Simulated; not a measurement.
# Pb2Cs2Na4Br2, PBE: a self-consistent calculation at fixed positions

Program: an electronic-structure code (development build), plane waves with its own PAW datasets. The cell is a known structure type with other elements put in, at an estimated volume. It was generated, and needn't be a real material.

## Input

Lengths are in Å, energies in eV and positions fractional. Keys for the starting density, mixing and convergence are left out.

```yaml
crystal:
  lattice:
    - [5.316115, 0.0, 0.0]
    - [0.0, 14.347412, 0.0]
    - [-0.192458, 0.0, 4.829699]
  atoms:
    - { symbol: Pb, position: [0.0, 0.0, 0.5] }
    - { symbol: Pb, position: [0.0, 0.5, 0.5] }
    - { symbol: Cs, position: [0.35556, 0.25, 0.48626] }
    - { symbol: Cs, position: [0.64444, 0.75, 0.51374] }
    - { symbol: Na, position: [0.99848, 0.14368, 0.00569] }
    - { symbol: Na, position: [0.00152, 0.64368, 0.99431] }
    - { symbol: Na, position: [0.00152, 0.85632, 0.99431] }
    - { symbol: Na, position: [0.99848, 0.35632, 0.00569] }
    - { symbol: Br, position: [0.5, 0.0, 0.5] }
    - { symbol: Br, position: [0.5, 0.5, 0.5] }
kpoints:
  mp_grid: { grid: [4, 2, 4], shift: [0.5, 0.0, 0.0] }
magnetization:
  spin_polarized: false
scf:
  occupations: { method: fermi_dirac }
  lower_state_search: "off"
hamiltonian:
  pseudopotentials: { kind: paw }
  xc: pbe
basis:
  ecutwfc: 420
```

## Result

- Free energy: -46666.7189 eV per cell, -4666.6719 eV per atom (its zero depends on the PAW datasets)
- Energy extrapolated to zero smearing: -46666.6426 eV per cell
- Valence electrons: 96
- k-points at the start of the run: 16
- Spin: not polarised

Electrons near each atom are the smooth valence density's integral over a sphere (radii in Å: Pb 1.40, Cs 1.40, Na 1.40, Br 1.40). The spheres may overlap, only waves up to 11 Å⁻¹ are summed, and the values aren't ionic charges.

| Atom | Electrons |
|---|---|
| Pb 1 | 12.12 |
| Pb 2 | 12.12 |
| Cs 3 | 6.70 |
| Cs 4 | 6.70 |
| Na 5 | 8.31 |
| Na 6 | 8.31 |
| Na 7 | 8.31 |
| Na 8 | 8.31 |
| Br 9 | 6.20 |
| Br 10 | 6.20 |

Long-wave Fourier components of the smooth valence density, as its integral over the cell times exp(-iG·r), in electrons:

| h k l | d, Å | Re | Im |
|---|---|---|---|
| 0 2 0 | 7.174 | 14.9 | 0.00 |
| 1 0 0 | 5.312 | 36.2 | 0.00 |
| 1 1 0 | 4.981 | -8.72 | 0.00 |
| 1 -1 0 | 4.981 | 8.72 | 0.00 |
| 0 0 1 | 4.830 | -11.9 | 0.00 |
| 0 1 1 | 4.577 | -1.76 | 0.00 |
| 0 1 -1 | 4.577 | 1.76 | 0.00 |
| 1 2 0 | 4.269 | 9.99 | 0.00 |
| 1 -2 0 | 4.269 | 9.99 | 0.00 |
| 0 2 1 | 4.006 | -25.1 | 0.00 |
| 0 2 -1 | 4.006 | -25.1 | 0.00 |
| 1 0 -1 | 3.647 | 23.9 | 0.00 |
| 0 4 0 | 3.587 | 7.88 | 0.00 |
| 1 3 0 | 3.554 | 6.38 | 0.00 |

This state isn't known to be the ground state.
